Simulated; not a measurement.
# Au2Cr2S3, PBE: a self-consistent calculation at fixed positions

Program: an electronic-structure code (development build), plane waves with its own PAW datasets. The cell is a crystal's, with a point defect. It was generated, and needn't be a real material.

## Input

Lengths are in Å, energies in eV and positions fractional. Keys for the starting density, mixing and convergence are left out.

```yaml
crystal:
  lattice:
    - [5.411788, 3.087113, 0.099805]
    - [-1.782712, 3.050364, -0.032523]
    - [1.939862, 1.030361, 7.261664]
  atoms:
    - { symbol: Au, position: [0.152172, 0.976939, 0.517677] }
    - { symbol: Au, position: [0.695189, 0.457809, 0.490708] }
    - { symbol: Cr, position: [0.16253, 0.556129, 0.004054] }
    - { symbol: Cr, position: [0.631586, 0.005301, 0.984977] }
    - { symbol: S, position: [0.545752, 0.488865, 0.825323] }
    - { symbol: S, position: [0.281399, 0.975485, 0.167401] }
    - { symbol: S, position: [0.752992, 0.524158, 0.195249] }
kpoints:
  mp_grid: { grid: [3, 5, 3], shift: [0.5, 0.5, 0.0] }
magnetization:
  spin_polarized: false
scf:
  occupations: { method: fermi_dirac }
  lower_state_search: "off"
hamiltonian:
  pseudopotentials: { kind: paw }
  xc: pbe
basis:
  ecutwfc: 420
```

## Result

- Free energy: -35758.1352 eV per cell, -5108.3050 eV per atom (its zero depends on the PAW datasets)
- Energy extrapolated to zero smearing: -35757.9544 eV per cell
- Valence electrons: 84
- k-points at the start of the run: 23
- Spin: not polarised

Electrons near each atom are the smooth valence density's integral over a sphere (radii in Å: Au 1.40, Cr 1.40, S 1.32). The spheres may overlap, only waves up to 11 Å⁻¹ are summed, and the values aren't ionic charges.

| Atom | Electrons |
|---|---|
| Au 1 | 17.59 |
| Au 2 | 17.89 |
| Cr 3 | 13.21 |
| Cr 4 | 13.44 |
| S 5 | 5.53 |
| S 6 | 5.48 |
| S 7 | 5.46 |

Long-wave Fourier components of the smooth valence density, as its integral over the cell times exp(-iG·r), in electrons:

| h k l | d, Å | Re | Im |
|---|---|---|---|
| 0 0 1 | 7.225 | -2.29 | -3.02 |
| 1 0 0 | 5.935 | -3.45 | 2.05 |
| 1 0 1 | 5.476 | -7.69 | -6.45 |
| 1 0 -1 | 4.024 | -7.66 | -0.83 |
| 1 0 2 | 3.613 | -3.62 | -7.09 |
| 0 0 2 | 3.612 | 40.9 | -2.46 |
| 0 1 0 | 3.533 | -2.27 | 2.46 |
| 0 1 -1 | 3.196 | -1.28 | 3.89 |
| 0 1 1 | 3.151 | 0.11 | 5.62 |
| 2 0 1 | 3.096 | 10.8 | 7.70 |
| 1 -1 0 | 3.042 | -5.83 | -15.8 |
| 1 1 0 | 3.029 | 8.87 | -7.62 |
| 1 -1 1 | 2.993 | -22.9 | 34.5 |
| 2 0 0 | 2.967 | -20.4 | -36.0 |

This state isn't known to be the ground state.
